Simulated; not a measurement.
# SmB6, PBE +U: a self-consistent calculation at fixed positions

Program: an electronic-structure code (development build), plane waves with its own PAW datasets. The cell is a known structure type with other elements put in, at an estimated volume. It was generated, and needn't be a real material.

## Input

Lengths are in Å, energies in eV and positions fractional. Keys for the starting density, mixing and convergence are left out.

```yaml
crystal:
  lattice:
    - [4.07237348, 0.0, 0.0]
    - [0.0, 4.07237348, 0.0]
    - [0.0, 0.0, 4.07237348]
  atoms:
    - { symbol: Sm, position: [0.0, 0.0, 0.0] }
    - { symbol: B, position: [0.207, 0.5, 0.5] }
    - { symbol: B, position: [0.5, 0.207, 0.5] }
    - { symbol: B, position: [0.793, 0.5, 0.5] }
    - { symbol: B, position: [0.5, 0.793, 0.5] }
    - { symbol: B, position: [0.5, 0.5, 0.207] }
    - { symbol: B, position: [0.5, 0.5, 0.793] }
kpoints:
  mp_grid: { grid: [5, 5, 5], shift: [0.5, 0.5, 0.5] }
magnetization:
  spin_polarized: true
scf:
  occupations: { method: fermi_dirac }
hamiltonian:
  pseudopotentials: { kind: paw }
  xc: pbe
  hubbard:
    projectors: all-electron-ortho-atomic
    sites: [{ species: Sm, l: f, u_eff: 7.44 }]
basis:
  ecutwfc: 420
```

## Result

- Free energy: -9182.2758 eV per cell, -1311.7537 eV per atom (its zero depends on the PAW datasets)
- Energy extrapolated to zero smearing: -9182.2745 eV per cell
- Valence electrons: 34
- k-points at the start of the run: 10
- Spin: collinear
- Total spin moment of the cell: about 6.0 μB

Electrons near each atom are the smooth valence density's integral over a sphere (radii in Å: Sm 1.40, B 1.15). The spheres may overlap, only waves up to 11 Å⁻¹ are summed, and the values aren't ionic charges. The spin moments are the program's own, from other spheres that don't overlap.

| Atom | Electrons | Spin moment, μB |
|---|---|---|
| Sm 1 | 13.86 | 5.84 |
| B 2 | 3.81 | 0.00 |
| B 3 | 3.81 | 0.00 |
| B 4 | 3.81 | 0.00 |
| B 5 | 3.81 | 0.00 |
| B 6 | 3.81 | 0.00 |
| B 7 | 3.81 | 0.00 |

Eigenvalues of the Hubbard occupation matrices (spin up; spin down):

- Sm 1 4f: 0.01 0.98 0.98 0.98 0.99 0.99 0.99; 0.00 0.00 0.00 0.00 0.00 0.00 0.00

Long-wave Fourier components of the smooth valence density, as its integral over the cell times exp(-iG·r), in electrons:

| h k l | d, Å | Re | Im |
|---|---|---|---|
| 0 0 1 | 4.072 | 4.12 | 0.00 |
| 0 1 0 | 4.072 | 4.12 | 0.00 |
| 1 0 0 | 4.072 | 4.12 | 0.00 |
| 0 1 1 | 2.880 | 9.79 | 0.00 |
| 0 1 -1 | 2.880 | 9.79 | 0.00 |
| 1 0 1 | 2.880 | 9.79 | 0.00 |
| 1 0 -1 | 2.880 | 9.79 | 0.00 |
| 1 1 0 | 2.880 | 9.79 | 0.00 |
| 1 -1 0 | 2.880 | 9.79 | 0.00 |
| 1 1 1 | 2.351 | 8.29 | 0.00 |
| 1 1 -1 | 2.351 | 8.29 | 0.00 |
| 1 -1 1 | 2.351 | 8.29 | 0.00 |
| 1 -1 -1 | 2.351 | 8.29 | 0.00 |
| 0 0 2 | 2.036 | 6.80 | 0.00 |

This state isn't known to be the ground state. An open f shell has many self-consistent states, and a run often ends in a higher one.
